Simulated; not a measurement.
# Gd2Au4, PBE +U: a self-consistent calculation at fixed positions

Program: an electronic-structure code (development build), plane waves with its own PAW datasets. The cell is a known structure type with other elements put in, at an estimated volume. It was generated, and needn't be a real material.

## Input

Lengths are in Å, energies in eV and positions fractional. Keys for the starting density, mixing and convergence are left out.

```yaml
crystal:
  lattice:
    - [3.71684372, 3.71684372, 0.0]
    - [5.57526558, 1.85842186, -4.51331123]
    - [1.85842186, 5.57526558, -4.51331123]
  atoms:
    - { symbol: Gd, position: [0.0, 0.0, 0.0], spin: 7.0 }
    - { symbol: Gd, position: [0.5, 0.5, 0.5], spin: 7.0 }
    - { symbol: Au, position: [0.16, 0.17, 0.17], spin: 0.0 }
    - { symbol: Au, position: [0.66, 0.67, 0.67], spin: 0.0 }
    - { symbol: Au, position: [0.34, 0.33, 0.33], spin: 0.0 }
    - { symbol: Au, position: [0.84, 0.83, 0.83], spin: 0.0 }
kpoints:
  mp_grid: { grid: [5, 4, 4], shift: [0.5, 0.5, 0.5] }
magnetization:
  spin_polarized: true
scf:
  occupations: { method: fermi_dirac }
  lower_state_search: full
hamiltonian:
  pseudopotentials: { kind: paw }
  xc: pbe
  hubbard:
    projectors: all-electron-ortho-atomic
    sites: [{ species: Gd, l: f, u_eff: 4.86 }]
basis:
  ecutwfc: 420
```

## Result

- Free energy: -71266.3053 eV per cell, -11877.7176 eV per atom (its zero depends on the PAW datasets)
- Energy extrapolated to zero smearing: -71266.2651 eV per cell
- Valence electrons: 112
- k-points at the start of the run: 40 (the crystal's symmetry wasn't imposed)
- Spin: collinear
- Total spin moment of the cell: about 0.0 μB

Electrons near each atom are the smooth valence density's integral over a sphere (radii in Å: Gd 1.40, Au 1.40). The spheres may overlap, only waves up to 11 Å⁻¹ are summed, and the values aren't ionic charges. The spin moments are the program's own, from other spheres that don't overlap.

| Atom | Electrons | Spin moment, μB |
|---|---|---|
| Gd 1 | 15.75 | -7.07 |
| Gd 2 | 15.75 | 7.07 |
| Au 3 | 17.89 | 0.00 |
| Au 4 | 17.89 | 0.00 |
| Au 5 | 17.89 | 0.00 |
| Au 6 | 17.89 | 0.00 |

Long-wave Fourier components of the smooth valence density, as its integral over the cell times exp(-iG·r), in electrons:

| h k l | d, Å | Re | Im |
|---|---|---|---|
| 0 1 1 | 4.513 | -5.31 | 0.00 |
| 1 2 1 | 3.437 | -2.10 | 0.00 |
| 1 1 0 | 3.437 | -2.09 | 0.00 |
| 1 0 1 | 3.437 | -2.09 | 0.00 |
| 1 1 2 | 3.437 | -2.10 | 0.00 |
| 0 1 -1 | 2.628 | 59.3 | 0.00 |
| 2 2 2 | 2.628 | 59.3 | 0.00 |
| 1 0 -1 | 2.339 | 51.5 | 0.00 |
| 1 3 2 | 2.339 | 51.5 | 0.00 |
| 1 -1 0 | 2.339 | 51.5 | 0.00 |
| 1 2 3 | 2.339 | 51.5 | 0.00 |
| 0 0 2 | 2.271 | -2.66 | 0.00 |
| 0 2 0 | 2.271 | -2.66 | 0.00 |
| 2 1 1 | 2.271 | -2.66 | 0.00 |

This state isn't known to be the ground state.
